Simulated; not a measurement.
# SnLiDy, PBE: a self-consistent calculation at fixed positions

Program: an electronic-structure code (development build), plane waves with its own PAW datasets. The cell is a known structure type with other elements put in, then strained and with its atoms displaced. It was generated, and needn't be a real material.

## Input

Lengths are in Å, energies in eV and positions fractional. Keys for the starting density, mixing and convergence are left out.

```yaml
crystal:
  lattice:
    - [0.027296, 3.27201, 3.275493]
    - [3.458121, -0.046719, 3.349508]
    - [3.505969, 3.393874, -0.094568]
  atoms:
    - { symbol: Sn, position: [0.981855, 0.986224, 0.013111] }
    - { symbol: Li, position: [0.242187, 0.25219, 0.266956] }
    - { symbol: Dy, position: [0.488434, 0.508077, 0.503859] }
kpoints:
  mp_grid: { grid: [5, 5, 5], shift: [0.5, 0.0, 0.0] }
magnetization:
  spin_polarized: false
scf:
  occupations: { method: fermi_dirac }
  lower_state_search: "off"
hamiltonian:
  pseudopotentials: { kind: paw }
  xc: pbe
basis:
  ecutwfc: 420
```

## Result

- Free energy: -16831.9372 eV per cell, -5610.6457 eV per atom (its zero depends on the PAW datasets)
- Energy extrapolated to zero smearing: -16831.5265 eV per cell
- Valence electrons: 37
- k-points at the start of the run: 63
- Spin: not polarised

Electrons near each atom are the smooth valence density's integral over a sphere (radii in Å: Sn 1.40, Li 1.40, Dy 1.40). The spheres may overlap, only waves up to 11 Å⁻¹ are summed, and the values aren't ionic charges.

| Atom | Electrons |
|---|---|
| Sn 1 | 12.28 |
| Li 2 | 2.84 |
| Dy 3 | 17.81 |

Long-wave Fourier components of the smooth valence density, as its integral over the cell times exp(-iG·r), in electrons:

| h k l | d, Å | Re | Im |
|---|---|---|---|
| 0 0 1 | 4.021 | -5.09 | -2.63 |
| 0 1 0 | 3.948 | -4.86 | -0.51 |
| 1 1 1 | 3.871 | -4.70 | 3.32 |
| 1 0 0 | 3.830 | -4.71 | -2.04 |
| 0 1 1 | 3.468 | 21.0 | -0.75 |
| 1 1 0 | 3.357 | 20.4 | 2.01 |
| 1 0 1 | 3.353 | 20.5 | 1.05 |
| 1 1 2 | 2.437 | 19.0 | -0.34 |
| 0 1 -1 | 2.434 | 18.8 | 0.97 |
| 1 0 -1 | 2.418 | 18.6 | 2.56 |
| 1 2 1 | 2.406 | 18.6 | 0.62 |
| 1 -1 0 | 2.385 | 18.5 | 1.58 |
| 2 1 1 | 2.315 | 17.9 | 2.12 |
| 0 1 2 | 2.104 | -3.45 | 1.92 |

This state isn't known to be the ground state.
